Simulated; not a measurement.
# Au2YbSi2, HSE06: a self-consistent calculation at fixed positions

Program: an electronic-structure code (development build), plane waves with its own PAW datasets. The cell is strained, with displaced atoms. It was generated, and needn't be a real material.

## Input

Lengths are in Å, energies in eV and positions fractional. Keys for the starting density, mixing and convergence are left out.

```yaml
crystal:
  lattice:
    - [0.015136, 4.266125, 0.006971]
    - [4.276644, 0.015136, 0.006446]
    - [2.138334, 2.13246, -4.98493]
  atoms:
    - { symbol: Au, position: [0.753916, 0.266617, 0.482826] }
    - { symbol: Au, position: [0.238394, 0.714441, 0.501053] }
    - { symbol: Yb, position: [0.977854, 0.978624, 0.016818] }
    - { symbol: Si, position: [0.36111, 0.357053, 0.235654] }
    - { symbol: Si, position: [0.59243, 0.590993, 0.791342] }
kpoints:
  mp_grid: { grid: [3, 3, 2], shift: [0, 0, 0] }
magnetization:
  spin_polarized: false
scf:
  occupations: { method: fermi_dirac }
hamiltonian:
  pseudopotentials: { kind: paw }
  xc: hse06
basis:
  ecutwfc: 420
```

## Result

The hybrid ran on the mesh above. Its free energy and density were then corrected to a 5×5×4 mesh, by adding the change that a PBE run showed between the two meshes.

- Free energy: -41373.1799 eV per cell, -8274.6360 eV per atom (its zero depends on the PAW datasets)
- Valence electrons: 70
- k-points at the start of the run: 10
- Spin: not polarised

Electrons near each atom are the smooth valence density's integral over a sphere (radii in Å: Au 1.40, Yb 1.40, Si 1.40). The spheres may overlap, only waves up to 11 Å⁻¹ are summed, and the values aren't ionic charges.

| Atom | Electrons |
|---|---|
| Au 1 | 18.10 |
| Au 2 | 18.09 |
| Yb 3 | 22.11 |
| Si 4 | 3.80 |
| Si 5 | 3.57 |

Long-wave Fourier components of the smooth valence density, as its integral over the cell times exp(-iG·r), in electrons:

| h k l | d, Å | Re | Im |
|---|---|---|---|
| 0 0 1 | 4.992 | -10.2 | -3.85 |
| 0 1 0 | 3.935 | 11.3 | 1.80 |
| 1 0 0 | 3.928 | 17.2 | 2.24 |
| 0 1 1 | 3.927 | 18.8 | 0.62 |
| 1 0 1 | 3.918 | 16.1 | 0.46 |
| 1 1 1 | 3.031 | -4.61 | 0.15 |
| 1 -1 0 | 3.010 | -4.67 | 0.88 |
| 0 1 -1 | 2.630 | 19.9 | 3.80 |
| 1 0 -1 | 2.628 | 13.1 | 3.88 |
| 0 1 2 | 2.623 | 14.6 | -1.33 |
| 1 0 2 | 2.620 | 14.3 | -1.28 |
| 1 1 0 | 2.596 | 34.4 | 5.76 |
| 1 1 2 | 2.586 | 35.1 | 4.67 |
| 1 -1 -1 | 2.578 | 35.1 | -0.06 |

This state isn't known to be the ground state.
